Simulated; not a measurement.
# SnSrIn2Se4, PBE0: a self-consistent calculation at fixed positions

Program: an electronic-structure code (development build), plane waves with its own PAW datasets. The cell is a known structure type with other elements put in, at an estimated volume. It was generated, and needn't be a real material.

## Input

Lengths are in Å, energies in eV and positions fractional. Keys for the starting density, mixing and convergence are left out.

```yaml
crystal:
  lattice:
    - [-3.64918, 3.64918, 4.339121]
    - [3.64918, -3.64918, 4.339121]
    - [3.64918, 3.64918, -4.339121]
  atoms:
    - { symbol: Sn, position: [0.0, 0.0, 0.0] }
    - { symbol: Sr, position: [0.5, 0.5, 0.0] }
    - { symbol: In, position: [0.25, 0.75, 0.5] }
    - { symbol: In, position: [0.75, 0.25, 0.5] }
    - { symbol: Se, position: [0.03526, 0.03526, 0.4132] }
    - { symbol: Se, position: [0.96474, 0.37794, 0.0] }
    - { symbol: Se, position: [0.62206, 0.62206, 0.5868] }
    - { symbol: Se, position: [0.37794, 0.96474, 0.0] }
kpoints:
  mp_grid: { grid: [2, 2, 2], shift: [0, 0, 0] }
magnetization:
  spin_polarized: false
scf:
  occupations: { method: fermi_dirac, width: 0.013 }
hamiltonian:
  pseudopotentials: { kind: paw }
  xc: pbe0
basis:
  ecutwfc: 420
```

## Result

The hybrid ran on the mesh above. Its free energy and density were then corrected to a 3×3×4 mesh, by adding the change that a PBE run showed between the two meshes.

- Free energy: -42662.3389 eV per cell, -5332.7924 eV per atom (its zero depends on the PAW datasets)
- Valence electrons: 114
- k-points at the start of the run: 4
- Spin: not polarised

Electrons near each atom are the smooth valence density's integral over a sphere (radii in Å: Sn 1.40, Sr 1.40, In 1.40, Se 1.40). The spheres may overlap, only waves up to 11 Å⁻¹ are summed, and the values aren't ionic charges.

| Atom | Electrons |
|---|---|
| Sn 1 | 12.26 |
| Sr 2 | 7.89 |
| In 3 | 11.47 |
| In 4 | 11.47 |
| Se 5 | 15.08 |
| Se 6 | 15.08 |
| Se 7 | 15.08 |
| Se 8 | 15.08 |

Long-wave Fourier components of the smooth valence density, as its integral over the cell times exp(-iG·r), in electrons:

| h k l | d, Å | Re | Im |
|---|---|---|---|
| 0 1 0 | 5.586 | 11.3 | 0.00 |
| 0 1 -1 | 5.586 | 11.3 | 0.00 |
| 1 0 0 | 5.586 | 11.3 | 0.00 |
| 1 0 -1 | 5.586 | 11.3 | 0.00 |
| 1 -1 0 | 5.161 | 1.31 | 0.00 |
| 0 0 1 | 5.161 | 1.31 | 0.00 |
| 1 1 -1 | 4.339 | -31.5 | 0.00 |
| 1 -1 1 | 3.649 | -9.27 | 0.00 |
| 1 -1 -1 | 3.649 | -9.27 | 0.00 |
| 0 2 -1 | 3.321 | 28.3 | 36.0 |
| 1 1 -2 | 3.321 | 28.3 | -36.0 |
| 2 0 -1 | 3.321 | 28.3 | 36.0 |
| 1 1 0 | 3.321 | 28.3 | -36.0 |
| 0 1 1 | 3.055 | -1.28 | -19.4 |

This state isn't known to be the ground state.
